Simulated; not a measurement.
# Fe2Cl2O6N6Sr, BLYP +U: a self-consistent calculation at fixed positions

Program: an electronic-structure code (development build), plane waves with its own PAW datasets. The cell is a crystal's, with a point defect. It was generated, and needn't be a real material.

## Input

Lengths are in Å, energies in eV and positions fractional. Keys for the starting density, mixing and convergence are left out.

```yaml
crystal:
  lattice:
    - [7.562358, -0.04521, -0.092546]
    - [-3.820332, 6.687388, -0.008422]
    - [-0.077963, -0.053205, 6.526043]
  atoms:
    - { symbol: Fe, position: [0.650525, 0.333518, 0.294149] }
    - { symbol: Fe, position: [0.326696, 0.673371, 0.795816] }
    - { symbol: Cl, position: [0.684519, 0.356177, 0.67624] }
    - { symbol: Cl, position: [0.33536, 0.677667, 0.145113] }
    - { symbol: O, position: [0.878575, 0.721838, 0.060938] }
    - { symbol: O, position: [0.142663, 0.852347, 0.58116] }
    - { symbol: O, position: [0.268755, 0.123905, 0.053394] }
    - { symbol: O, position: [0.141742, 0.296149, 0.542613] }
    - { symbol: O, position: [0.849425, 0.134674, 0.071134] }
    - { symbol: O, position: [0.734667, 0.86786, 0.55307] }
    - { symbol: "N", position: [0.786481, 0.56851, 0.178409] }
    - { symbol: "N", position: [0.212874, 0.791568, 0.678506] }
    - { symbol: "N", position: [0.414224, 0.223143, 0.162928] }
    - { symbol: "N", position: [0.216596, 0.411006, 0.689576] }
    - { symbol: "N", position: [0.792064, 0.204122, 0.178975] }
    - { symbol: "N", position: [0.597906, 0.783877, 0.660185] }
    - { symbol: Sr, position: [0.054125, 0.010006, 0.832495] }
kpoints:
  mp_grid: { grid: [3, 3, 3], shift: [0.0, 0.5, 0.0] }
magnetization:
  spin_polarized: false
scf:
  occupations: { method: fermi_dirac }
  lower_state_search: "off"
hamiltonian:
  pseudopotentials: { kind: paw }
  xc: blyp
  hubbard:
    projectors: all-electron-ortho-atomic
    sites: [{ species: Fe, l: d, u_eff: 2.94 }]
total_charge: 2
basis:
  ecutwfc: 420
```

## Result

- Free energy: -20419.5048 eV per cell, -1201.1473 eV per atom (its zero depends on the PAW datasets)
- Energy extrapolated to zero smearing: -20419.4640 eV per cell
- Valence electrons: 120
- k-points at the start of the run: 14
- Spin: not polarised

Electrons near each atom are the smooth valence density's integral over a sphere (radii in Å: Fe 1.40, Cl 1.28, O 0.95, N 1.02, Sr 1.40). The spheres may overlap, only waves up to 11 Å⁻¹ are summed, and the values aren't ionic charges.

| Atom | Electrons |
|---|---|
| Fe 1 | 16.47 |
| Fe 2 | 16.42 |
| Cl 3 | 6.07 |
| Cl 4 | 6.10 |
| O 5 | 5.74 |
| O 6 | 6.32 |
| O 7 | 6.09 |
| O 8 | 5.86 |
| O 9 | 6.14 |
| O 10 | 5.99 |
| N 11 | 5.09 |
| N 12 | 6.19 |
| N 13 | 5.50 |
| N 14 | 5.33 |
| N 15 | 5.74 |
| N 16 | 5.48 |
| Sr 17 | 8.24 |

Eigenvalues of the Hubbard occupation matrices (for one spin):

- Fe 1 3d: 0.57 0.62 0.63 0.70 0.79
- Fe 2 3d: 0.54 0.64 0.66 0.73 0.76

Long-wave Fourier components of the smooth valence density, as its integral over the cell times exp(-iG·r), in electrons:

| h k l | d, Å | Re | Im |
|---|---|---|---|
| 0 1 0 | 6.664 | -4.47 | 0.66 |
| 1 -1 0 | 6.611 | -4.16 | -4.21 |
| 1 0 0 | 6.542 | -3.83 | -3.59 |
| 0 0 1 | 6.524 | 5.24 | 7.24 |
| 0 1 -1 | 4.701 | 32.3 | -4.52 |
| 1 0 -1 | 4.688 | -26.4 | -10.8 |
| 1 -1 -1 | 4.674 | 25.4 | -5.36 |
| 0 1 1 | 4.624 | -23.8 | 5.99 |
| 1 -1 1 | 4.613 | -22.5 | 1.98 |
| 1 0 1 | 4.553 | 32.2 | 3.52 |
| 1 -2 0 | 3.851 | 29.2 | 3.46 |
| 1 1 0 | 3.810 | 30.8 | -0.99 |
| 2 -1 0 | 3.780 | 28.0 | 0.18 |
| 0 2 0 | 3.332 | -29.6 | 2.06 |

This state isn't known to be the ground state.
